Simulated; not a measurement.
# Zr8O23Ba8, r2SCAN: a self-consistent calculation at fixed positions

Program: an electronic-structure code (development build), plane waves with its own PAW datasets. The cell is a crystal's, with a point defect. It was generated, and needn't be a real material.

## Input

Lengths are in Å, energies in eV and positions fractional. Keys for the starting density, mixing and convergence are left out.

```yaml
crystal:
  lattice:
    - [8.29755266, 0.0, 0.0]
    - [0.0, 8.29755266, 0.0]
    - [0.0, 0.0, 8.29755266]
  atoms:
    - { symbol: Zr, position: [0.0, 0.0, 0.0] }
    - { symbol: Zr, position: [0.0, 0.0, 0.5] }
    - { symbol: Zr, position: [0.0, 0.5, 0.0] }
    - { symbol: Zr, position: [0.0, 0.5, 0.5] }
    - { symbol: Zr, position: [0.5, 0.0, 0.0] }
    - { symbol: Zr, position: [0.5, 0.0, 0.5] }
    - { symbol: Zr, position: [0.5, 0.5, 0.000772904], spin: 0.5 }
    - { symbol: Zr, position: [0.5, 0.5, 0.499227096], spin: 0.5 }
    - { symbol: O, position: [0.25, 0.0, 0.0] }
    - { symbol: O, position: [0.25, 0.0, 0.5] }
    - { symbol: O, position: [0.25, 0.5, 0.0] }
    - { symbol: O, position: [0.25, 0.5, 0.5] }
    - { symbol: O, position: [0.75, 0.0, 0.0] }
    - { symbol: O, position: [0.75, 0.0, 0.5] }
    - { symbol: O, position: [0.75, 0.5, 0.0] }
    - { symbol: O, position: [0.75, 0.5, 0.5] }
    - { symbol: O, position: [0.0, 0.25, 0.0] }
    - { symbol: O, position: [0.0, 0.25, 0.5] }
    - { symbol: O, position: [0.0, 0.75, 0.0] }
    - { symbol: O, position: [0.0, 0.75, 0.5] }
    - { symbol: O, position: [0.5, 0.25, 0.0] }
    - { symbol: O, position: [0.5, 0.25, 0.5] }
    - { symbol: O, position: [0.5, 0.75, 0.0] }
    - { symbol: O, position: [0.5, 0.75, 0.5] }
    - { symbol: O, position: [0.0, 0.0, 0.25] }
    - { symbol: O, position: [0.0, 0.0, 0.75] }
    - { symbol: O, position: [0.0, 0.5, 0.25] }
    - { symbol: O, position: [0.0, 0.5, 0.75] }
    - { symbol: O, position: [0.5, 0.0, 0.25] }
    - { symbol: O, position: [0.5, 0.0, 0.75] }
    - { symbol: O, position: [0.5, 0.5, 0.25] }
    - { symbol: Ba, position: [0.25, 0.25, 0.25] }
    - { symbol: Ba, position: [0.25, 0.25, 0.75] }
    - { symbol: Ba, position: [0.25, 0.75, 0.25] }
    - { symbol: Ba, position: [0.25, 0.75, 0.75] }
    - { symbol: Ba, position: [0.75, 0.25, 0.25] }
    - { symbol: Ba, position: [0.75, 0.25, 0.75] }
    - { symbol: Ba, position: [0.75, 0.75, 0.25] }
    - { symbol: Ba, position: [0.75, 0.75, 0.75] }
kpoints:
  mp_grid: { grid: [2, 2, 2], shift: [0.5, 0.5, 0.5] }
magnetization:
  spin_polarized: true
scf:
  occupations: { method: fermi_dirac, width: 0.051 }
hamiltonian:
  pseudopotentials: { kind: paw }
  xc: r2scan
basis:
  ecutwfc: 500
total_charge: 1
```

## Result

- Free energy: -94442.9135 eV per cell, -2421.6132 eV per atom (its zero depends on the PAW datasets)
- Energy extrapolated to zero smearing: -94442.9135 eV per cell
- Valence electrons: 313
- k-points at the start of the run: 1
- Spin: collinear

Electrons near each atom are the smooth valence density's integral over a sphere (radii in Å: Zr 1.40, O 0.95, Ba 1.40). The spheres may overlap, only waves up to 11 Å⁻¹ are summed, and the values aren't ionic charges. The spin moments are the program's own, from other spheres that don't overlap.

| Atom | Electrons | Spin moment, μB |
|---|---|---|
| Zr 1 | 10.52 | 0.00 |
| Zr 2 | 10.52 | 0.00 |
| Zr 3 | 10.52 | 0.00 |
| Zr 4 | 10.52 | 0.00 |
| Zr 5 | 10.52 | 0.00 |
| Zr 6 | 10.52 | 0.00 |
| Zr 7 | 10.38 | -0.05 |
| Zr 8 | 10.38 | -0.05 |
| O 9 | 5.78 | 0.00 |
| O 10 | 5.78 | 0.00 |
| O 11 | 5.78 | 0.00 |
| O 12 | 5.78 | 0.00 |
| O 13 | 5.78 | 0.00 |
| O 14 | 5.78 | 0.00 |
| O 15 | 5.78 | 0.00 |
| O 16 | 5.78 | 0.00 |
| O 17 | 5.78 | 0.00 |
| O 18 | 5.78 | 0.00 |
| O 19 | 5.78 | 0.00 |
| O 20 | 5.78 | 0.00 |
| O 21 | 5.78 | 0.00 |
| O 22 | 5.78 | 0.00 |
| O 23 | 5.78 | 0.00 |
| O 24 | 5.78 | 0.00 |
| O 25 | 5.78 | 0.00 |
| O 26 | 5.78 | -0.01 |
| O 27 | 5.78 | 0.00 |
| O 28 | 5.78 | 0.00 |
| O 29 | 5.78 | 0.00 |
| O 30 | 5.78 | 0.00 |
| O 31 | 5.76 | -0.04 |
| Ba 32 | 7.37 | 0.00 |
| Ba 33 | 7.37 | -0.02 |
| Ba 34 | 7.37 | 0.00 |
| Ba 35 | 7.37 | -0.02 |
| Ba 36 | 7.37 | 0.00 |
| Ba 37 | 7.37 | -0.02 |
| Ba 38 | 7.37 | 0.00 |
| Ba 39 | 7.37 | -0.02 |

Long-wave Fourier components of the smooth valence density, as its integral over the cell times exp(-iG·r), in electrons:

| h k l | d, Å | Re | Im |
|---|---|---|---|
| 0 0 1 | 8.298 | 0.00 | -6.01 |
| 0 1 0 | 8.298 | 6.01 | 0.00 |
| 1 0 0 | 8.298 | 6.01 | 0.00 |
| 0 1 1 | 5.867 | 0.00 | 5.79 |
| 0 1 -1 | 5.867 | 0.00 | -5.79 |
| 1 0 1 | 5.867 | 0.00 | 5.79 |
| 1 0 -1 | 5.867 | 0.00 | -5.79 |
| 1 1 0 | 5.867 | -5.76 | 0.00 |
| 1 -1 0 | 5.867 | -5.76 | 0.00 |
| 1 1 1 | 4.791 | 0.00 | -5.59 |
| 1 1 -1 | 4.791 | 0.00 | 5.59 |
| 1 -1 1 | 4.791 | 0.00 | -5.59 |
| 1 -1 -1 | 4.791 | 0.00 | 5.59 |
| 0 0 2 | 4.149 | 66.9 | 0.00 |

This state isn't known to be the ground state.
